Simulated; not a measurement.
# La2O2Se, a composed functional: a self-consistent calculation at fixed positions

Program: an electronic-structure code (development build), plane waves with its own PAW datasets. The cell is strained, with displaced atoms. It was generated, and needn't be a real material.

## Input

Lengths are in Å, energies in eV and positions fractional. Keys for the starting density, mixing and convergence are left out.

```yaml
crystal:
  lattice:
    - [2.010421, 3.555717, -0.038567]
    - [-2.002391, 3.551082, -0.016305]
    - [-0.038966, -0.055453, 6.978699]
  atoms:
    - { symbol: La, position: [0.319697, 0.339306, 0.300514] }
    - { symbol: La, position: [0.638066, 0.688641, 0.719331] }
    - { symbol: O, position: [0.372167, 0.322979, 0.62243] }
    - { symbol: O, position: [0.675662, 0.640388, 0.382246] }
    - { symbol: Se, position: [0.964272, 0.983815, 0.002356] }
kpoints:
  mp_grid: { grid: [3, 3, 2], shift: [0, 0, 0] }
magnetization:
  spin_polarized: false
scf:
  occupations: { method: gaussian, width: 0.0313 }
hamiltonian:
  pseudopotentials: { kind: paw }
  xc: { preset: r2scan0, exx: 0.368 }
basis:
  ecutwfc: 500
```

## Result

The hybrid ran on the mesh above. Its free energy and density were then corrected to a 5×5×3 mesh, by adding the change that an r2SCAN run showed between the two meshes.

- Free energy: -19154.0379 eV per cell, -3830.8076 eV per atom (its zero depends on the PAW datasets)
- Valence electrons: 50
- k-points at the start of the run: 10
- Spin: not polarised

Electrons near each atom are the smooth valence density's integral over a sphere (radii in Å: La 1.40, O 0.95, Se 1.40). The spheres may overlap, only waves up to 11 Å⁻¹ are summed, and the values aren't ionic charges.

| Atom | Electrons |
|---|---|
| La 1 | 8.23 |
| La 2 | 8.21 |
| O 3 | 5.80 |
| O 4 | 5.78 |
| Se 5 | 15.25 |

Long-wave Fourier components of the smooth valence density, as the integral over the cell of the density times exp(-iG·r), in electrons:

| h k l | d, Å | Re | Im |
|---|---|---|---|
| 0 0 1 | 6.978 | 2.07 | 0.16 |
| 1 1 0 | 3.553 | 2.50 | 3.81 |
| 1 0 0 | 3.497 | 0.48 | 2.87 |
| 0 1 0 | 3.491 | 1.88 | 0.98 |
| 0 0 2 | 3.489 | 3.98 | 0.73 |
| 1 1 -1 | 3.186 | 13.3 | 2.97 |
| 1 0 -1 | 3.149 | 17.9 | 4.43 |
| 1 1 1 | 3.146 | 15.7 | 3.52 |
| 0 1 1 | 3.124 | 14.2 | 2.89 |
| 0 1 -1 | 3.119 | 17.9 | 0.89 |
| 1 0 1 | 3.105 | 14.5 | 0.39 |
| 1 1 -2 | 2.509 | 6.13 | 4.20 |
| 1 0 -2 | 2.492 | 15.7 | 1.71 |
| 1 1 2 | 2.470 | 16.2 | 2.30 |

This state isn't known to be the ground state.
